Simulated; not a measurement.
# Zr2PbSnS4, r2SCAN: a self-consistent calculation at fixed positions

Program: an electronic-structure code (development build), plane waves with its own PAW datasets. The cell is a known structure type with other elements put in, then strained and with its atoms displaced. It was generated, and needn't be a real material.

## Input

Lengths are in Å, energies in eV and positions fractional. Keys for the starting density, mixing and convergence are left out.

```yaml
crystal:
  lattice:
    - [-3.38509, 3.338242, 4.019984]
    - [3.39227, -3.410321, 4.086211]
    - [3.359686, 3.384917, -4.080212]
  atoms:
    - { symbol: Zr, position: [0.778157, 0.260283, 0.512015] }
    - { symbol: Zr, position: [0.266103, 0.726815, 0.484147] }
    - { symbol: Pb, position: [0.541144, 0.526848, 0.022114] }
    - { symbol: Sn, position: [0.003979, 0.999409, 0.001618] }
    - { symbol: S, position: [0.329542, 0.33197, 0.360576] }
    - { symbol: S, position: [0.66081, 0.049005, 0.012335] }
    - { symbol: S, position: [0.995324, 0.988179, 0.638511] }
    - { symbol: S, position: [0.047771, 0.645022, 0.00997] }
kpoints:
  mp_grid: { grid: [4, 4, 4], shift: [0.5, 0.0, 0.5] }
magnetization:
  spin_polarized: false
scf:
  occupations: { method: cold, width: 0.0385 }
  lower_state_search: "off"
hamiltonian:
  pseudopotentials: { kind: paw }
  xc: r2scan
basis:
  ecutwfc: 500
```

## Result

- Free energy: -29974.3366 eV per cell, -3746.7921 eV per atom (its zero depends on the PAW datasets)
- Energy extrapolated to zero smearing: -29974.3367 eV per cell
- Valence electrons: 76
- k-points at the start of the run: 32
- Spin: not polarised

Electrons near each atom are the smooth valence density's integral over a sphere (radii in Å: Zr 1.40, Pb 1.40, Sn 1.40, S 1.32). The spheres may overlap, only waves up to 11 Å⁻¹ are summed, and the values aren't ionic charges.

| Atom | Electrons |
|---|---|
| Zr 1 | 10.01 |
| Zr 2 | 10.05 |
| Pb 3 | 11.86 |
| Sn 4 | 13.05 |
| S 5 | 5.79 |
| S 6 | 5.60 |
| S 7 | 5.58 |
| S 8 | 5.61 |

Long-wave Fourier components of the smooth valence density, as its integral over the cell times exp(-iG·r), in electrons:

| h k l | d, Å | Re | Im |
|---|---|---|---|
| 0 1 -1 | 5.220 | 3.81 | -0.03 |
| 0 1 0 | 5.192 | 2.30 | 0.37 |
| 1 0 -1 | 5.183 | 4.56 | 0.91 |
| 1 0 0 | 5.130 | 5.57 | 1.04 |
| 1 -1 0 | 4.782 | 6.01 | 2.08 |
| 0 0 1 | 4.746 | 6.96 | -2.43 |
| 1 1 -1 | 4.053 | -2.38 | -0.86 |
| 1 -1 -1 | 3.376 | 21.0 | -2.36 |
| 1 -1 1 | 3.361 | 21.3 | -3.83 |
| 0 2 -1 | 3.113 | 27.5 | -9.87 |
| 1 1 -2 | 3.099 | 27.4 | 6.22 |
| 2 0 -1 | 3.071 | 25.7 | -15.6 |
| 1 1 0 | 3.065 | 26.6 | 3.45 |
| 1 -2 1 | 2.844 | -0.94 | 5.50 |

This state isn't known to be the ground state.
